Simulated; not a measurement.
# Mn2Ir2, ωPBEh: a self-consistent calculation at fixed positions

Program: an electronic-structure code (development build), plane waves with its own PAW datasets. The cell is a crystal's, with a point defect. It was generated, and needn't be a real material.

## Input

Lengths are in Å, energies in eV and positions fractional. Keys for the starting density, mixing and convergence are left out.

```yaml
crystal:
  lattice:
    - [3.99968, 0.006013, 0.005414]
    - [0.006013, 4.005468, 0.00066]
    - [0.005117, 0.000624, 3.704936]
  atoms:
    - { symbol: Mn, position: [0.943728, 0.49937, 0.506845], spin: 4.5 }
    - { symbol: Ir, position: [0.503463, 0.978163, 0.561404], spin: 1.0 }
    - { symbol: Ir, position: [0.906824, 0.02839, 0.968121], spin: 1.0 }
    - { symbol: Mn, position: [0.50017, 0.513084, 0.01507], spin: 4.5 }
kpoints:
  mp_grid: { grid: [5, 5, 5], shift: [0, 0, 0] }
magnetization:
  spin_polarized: true
scf:
  occupations: { method: methfessel_paxton, width: 0.1126 }
hamiltonian:
  pseudopotentials: { kind: paw }
  xc: wpbeh
basis:
  ecutwfc: 420
```

## Result

- Free energy: -31648.9484 eV per cell, -7912.2371 eV per atom (its zero depends on the PAW datasets)
- Energy extrapolated to zero smearing: -31648.9483 eV per cell
- Valence electrons: 64
- k-points at the start of the run: 63
- Spin: collinear
- Total spin moment of the cell: about 0.0 μB

Electrons near each atom are the smooth valence density's integral over a sphere (radii in Å: Mn 1.40, Ir 1.40). The spheres may overlap, only waves up to 11 Å⁻¹ are summed, and the values aren't ionic charges. The spin moments are the program's own, from other spheres that don't overlap.

| Atom | Electrons | Spin moment, μB |
|---|---|---|
| Mn 1 | 14.44 | -4.04 |
| Ir 2 | 16.38 | 0.01 |
| Ir 3 | 16.40 | -0.01 |
| Mn 4 | 14.52 | 3.99 |

Long-wave Fourier components of the smooth valence density, as its integral over the cell times exp(-iG·r), in electrons:

| h k l | d, Å | Re | Im |
|---|---|---|---|
| 0 1 0 | 4.005 | 0.71 | 0.43 |
| 1 0 0 | 4.000 | -2.82 | 11.3 |
| 0 0 1 | 3.705 | 0.60 | 6.25 |
| 1 1 0 | 2.834 | -0.10 | -1.73 |
| 1 -1 0 | 2.826 | -1.92 | 5.37 |
| 1 0 1 | 2.722 | -4.30 | 0.77 |
| 0 1 1 | 2.720 | 0.41 | 3.72 |
| 0 1 -1 | 2.719 | 0.55 | -7.49 |
| 1 0 -1 | 2.714 | -1.92 | 1.92 |
| 1 1 1 | 2.254 | 28.6 | 3.21 |
| 1 1 -1 | 2.249 | 28.9 | 8.08 |
| 1 -1 1 | 2.249 | 26.1 | 4.48 |
| 1 -1 -1 | 2.245 | 28.4 | 9.87 |
| 0 2 0 | 2.003 | 25.4 | -1.60 |

This state isn't known to be the ground state.
